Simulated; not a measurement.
# Sc2Si2P2, a composed functional: a self-consistent calculation at fixed positions

Program: an electronic-structure code (development build), plane waves with its own PAW datasets. The cell is a known structure type with other elements put in, at an estimated volume. It was generated, and needn't be a real material.

## Input

Lengths are in Å, energies in eV and positions fractional. Keys for the starting density, mixing and convergence are left out.

```yaml
crystal:
  lattice:
    - [0.0, 3.988729, 0.0]
    - [3.988729, 0.0, 0.0]
    - [1.994364, 1.994364, -7.29314]
  atoms:
    - { symbol: Sc, position: [0.5, 0.0, 0.0] }
    - { symbol: Sc, position: [0.0, 0.5, 0.0] }
    - { symbol: Si, position: [0.12, 0.12, 0.76] }
    - { symbol: Si, position: [0.88, 0.88, 0.24] }
    - { symbol: P, position: [0.3249, 0.3249, 0.3502] }
    - { symbol: P, position: [0.6751, 0.6751, 0.6498] }
kpoints:
  mp_grid: { grid: [3, 3, 2], shift: [0, 0, 0] }
magnetization:
  spin_polarized: false
scf:
  occupations: { method: fermi_dirac }
hamiltonian:
  pseudopotentials: { kind: paw }
  xc:
    exchange: pbe
    correlation: pbe
    exx: { coeff: 0.344, omega: 0.167 }
basis:
  ecutwfc: 420
```

## Result

The hybrid ran on the mesh above. Its free energy and density were then corrected to a 5×5×3 mesh, by adding the change that a PBE run showed between the two meshes.

- Free energy: -7054.8103 eV per cell, -1175.8017 eV per atom (its zero depends on the PAW datasets)
- Valence electrons: 40
- k-points at the start of the run: 8
- Spin: not polarised

Electrons near each atom are the smooth valence density's integral over a sphere (radii in Å: Sc 1.40, Si 1.40, P 1.39). The spheres may overlap, only waves up to 11 Å⁻¹ are summed, and the values aren't ionic charges.

| Atom | Electrons |
|---|---|
| Sc 1 | 9.83 |
| Sc 2 | 9.83 |
| Si 3 | 3.18 |
| Si 4 | 3.18 |
| P 5 | 4.02 |
| P 6 | 4.02 |

Long-wave Fourier components of the smooth valence density, as its integral over the cell times exp(-iG·r), in electrons:

| h k l | d, Å | Re | Im |
|---|---|---|---|
| 0 0 1 | 7.293 | 15.1 | 0.00 |
| 0 1 0 | 3.848 | 0.29 | 0.00 |
| 1 0 0 | 3.848 | 0.29 | 0.00 |
| 0 1 1 | 3.848 | 0.29 | 0.00 |
| 1 0 1 | 3.848 | 0.29 | 0.00 |
| 0 0 2 | 3.647 | 9.92 | 0.00 |
| 0 1 -1 | 3.084 | 2.34 | 0.00 |
| 1 0 -1 | 3.084 | 2.34 | 0.00 |
| 0 1 2 | 3.084 | 2.34 | 0.00 |
| 1 0 2 | 3.084 | 2.34 | 0.00 |
| 1 1 1 | 2.821 | -7.41 | 0.00 |
| 1 -1 0 | 2.821 | -7.33 | 0.00 |
| 1 1 0 | 2.631 | -12.3 | 0.00 |
| 1 -1 1 | 2.631 | -12.2 | 0.00 |

This state isn't known to be the ground state.
